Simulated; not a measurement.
# Br4Tl4, a composed functional: a self-consistent calculation at fixed positions

Program: an electronic-structure code (development build), plane waves with its own PAW datasets. The cell is a known structure type with other elements put in, then strained and with its atoms displaced. It was generated, and needn't be a real material.

## Input

Lengths are in Å, energies in eV and positions fractional. Keys for the starting density, mixing and convergence are left out.

```yaml
crystal:
  lattice:
    - [5.575827, 0.073884, 0.081864]
    - [0.060241, 4.860067, 0.109346]
    - [0.124106, 0.203314, 8.721598]
  atoms:
    - { symbol: Br, position: [0.271692, 0.477869, 0.185059] }
    - { symbol: Br, position: [0.746119, 0.463535, 0.822695] }
    - { symbol: Tl, position: [0.271087, 0.023191, 0.397377] }
    - { symbol: Tl, position: [0.751641, 0.996091, 0.573747] }
    - { symbol: Br, position: [0.232078, 0.027534, 0.770028] }
    - { symbol: Br, position: [0.764307, 0.995681, 0.246963] }
    - { symbol: Tl, position: [0.989316, 0.477761, 0.512434] }
    - { symbol: Tl, position: [0.479395, 0.494179, 0.499914] }
kpoints:
  mp_grid: { grid: [3, 4, 2], shift: [0.0, 0.0, 0.0] }
magnetization:
  spin_polarized: false
scf:
  occupations: { method: gaussian, width: 0.2466 }
  lower_state_search: "off"
hamiltonian:
  pseudopotentials: { kind: paw }
  xc: { exchange: r2scan, correlation: pbesol }
basis:
  ecutwfc: 500
```

## Result

- Free energy: -57089.0746 eV per cell, -7136.1343 eV per atom (its zero depends on the PAW datasets)
- Energy extrapolated to zero smearing: -57089.0457 eV per cell
- Valence electrons: 80
- k-points at the start of the run: 14
- Spin: not polarised

Electrons near each atom are the smooth valence density's integral over a sphere (radii in Å: Br 1.40, Tl 1.40). The spheres may overlap, only waves up to 11 Å⁻¹ are summed, and the values aren't ionic charges.

| Atom | Electrons |
|---|---|
| Br 1 | 6.08 |
| Br 2 | 6.04 |
| Tl 3 | 11.37 |
| Tl 4 | 11.38 |
| Br 5 | 6.03 |
| Br 6 | 6.11 |
| Tl 7 | 11.44 |
| Tl 8 | 11.44 |

Long-wave Fourier components of the smooth valence density, as its integral over the cell times exp(-iG·r), in electrons:

| h k l | d, Å | Re | Im |
|---|---|---|---|
| 0 0 1 | 8.712 | -37.2 | -1.03 |
| 1 0 0 | 5.573 | -0.97 | -0.47 |
| 0 1 0 | 4.855 | 0.08 | -5.49 |
| 1 0 1 | 4.755 | -8.61 | 1.53 |
| 1 0 -1 | 4.636 | 9.81 | -2.78 |
| 0 0 2 | 4.356 | 11.4 | 1.39 |
| 0 1 1 | 4.325 | 0.05 | -0.29 |
| 0 1 -1 | 4.162 | -0.83 | 3.58 |
| 1 1 0 | 3.706 | -1.38 | 0.13 |
| 1 -1 0 | 3.617 | 2.18 | 1.41 |
| 1 0 2 | 3.480 | 8.91 | 0.25 |
| 1 1 1 | 3.478 | 7.96 | -0.12 |
| 1 0 -2 | 3.386 | -9.98 | 3.99 |
| 1 -1 -1 | 3.359 | -4.99 | -1.04 |

This state isn't known to be the ground state.
